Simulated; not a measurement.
# SnC4H12, r2SCAN: a self-consistent calculation at fixed positions

Program: an electronic-structure code (development build), plane waves with its own PAW datasets. The system is an isolated atom, molecule or cluster in a periodic box.

## Input

Lengths are in Å, energies in eV and positions fractional. Keys for the starting density, mixing and convergence are left out.

```yaml
crystal:
  lattice:
    - [16.062745, 0.0, 0.0]
    - [0.0, 16.062745, 0.0]
    - [0.0, 0.0, 16.062745]
  atoms:
    - { symbol: Sn, position: [0.5, 0.5, 0.5] }
    - { symbol: C, position: [0.634739426, 0.5, 0.5] }
    - { symbol: H, position: [0.657132859, 0.5, 0.564057496] }
    - { symbol: H, position: [0.657132859, 0.444524581, 0.467971252] }
    - { symbol: H, position: [0.657132859, 0.555475419, 0.467971252] }
    - { symbol: C, position: [0.5, 0.634739426, 0.5] }
    - { symbol: H, position: [0.5, 0.657132859, 0.564057496] }
    - { symbol: H, position: [0.555475419, 0.657132859, 0.467971252] }
    - { symbol: H, position: [0.444524581, 0.657132859, 0.467971252] }
    - { symbol: C, position: [0.365260574, 0.5, 0.5] }
    - { symbol: H, position: [0.342867141, 0.5, 0.564057496] }
    - { symbol: H, position: [0.342867141, 0.555475419, 0.467971252] }
    - { symbol: H, position: [0.342867141, 0.444524581, 0.467971252] }
    - { symbol: C, position: [0.5, 0.365260574, 0.5] }
    - { symbol: H, position: [0.5, 0.342867141, 0.564057496] }
    - { symbol: H, position: [0.444524581, 0.342867141, 0.467971252] }
    - { symbol: H, position: [0.555475419, 0.342867141, 0.467971252] }
kpoints:
  mp_grid: { grid: [1, 1, 1], shift: [0.0, 0.0, 0.0] }
magnetization:
  spin_polarized: false
scf:
  occupations: { method: fermi_dirac, width: 0.0106 }
  lower_state_search: "off"
hamiltonian:
  pseudopotentials: { kind: paw }
  xc: r2scan
basis:
  ecutwfc: 500
```

## Result

- Free energy: -7235.2969 eV per cell, -425.6057 eV per atom (its zero depends on the PAW datasets)
- Energy extrapolated to zero smearing: -7235.2969 eV per cell
- Valence electrons: 42
- k-points at the start of the run: 1
- Spin: not polarised

Electrons near each atom are the smooth valence density's integral over a sphere (radii in Å: Sn 1.40, C 1.06, H 0.66). The spheres may overlap, only waves up to 11 Å⁻¹ are summed, and the values aren't ionic charges.

| Atom | Electrons |
|---|---|
| Sn 1 | 12.49 |
| C 2 | 4.46 |
| H 3 | 0.86 |
| H 4 | 0.87 |
| H 5 | 0.87 |
| C 6 | 4.46 |
| H 7 | 0.86 |
| H 8 | 0.87 |
| H 9 | 0.87 |
| C 10 | 4.46 |
| H 11 | 0.86 |
| H 12 | 0.87 |
| H 13 | 0.87 |
| C 14 | 4.46 |
| H 15 | 0.86 |
| H 16 | 0.87 |
| H 17 | 0.87 |

Long-wave Fourier components of the smooth valence density, as its integral over the cell times exp(-iG·r), in electrons:

| h k l | d, Å | Re | Im |
|---|---|---|---|
| 0 0 1 | 16.063 | -40.8 | -0.03 |
| 0 1 0 | 16.063 | -35.6 | 0.00 |
| 1 0 0 | 16.063 | -35.6 | 0.00 |
| 0 1 1 | 11.358 | 34.6 | -0.02 |
| 0 1 -1 | 11.358 | 34.6 | 0.02 |
| 1 0 1 | 11.358 | 34.6 | -0.02 |
| 1 0 -1 | 11.358 | 34.6 | 0.02 |
| 1 1 0 | 11.358 | 29.6 | 0.00 |
| 1 -1 0 | 11.358 | 29.6 | 0.00 |
| 1 1 1 | 9.274 | -28.8 | 0.03 |
| 1 1 -1 | 9.274 | -28.8 | -0.03 |
| 1 -1 1 | 9.274 | -28.8 | 0.03 |
| 1 -1 -1 | 9.274 | -28.8 | -0.03 |
| 0 0 2 | 8.031 | 37.5 | 0.22 |

This state isn't known to be the ground state.
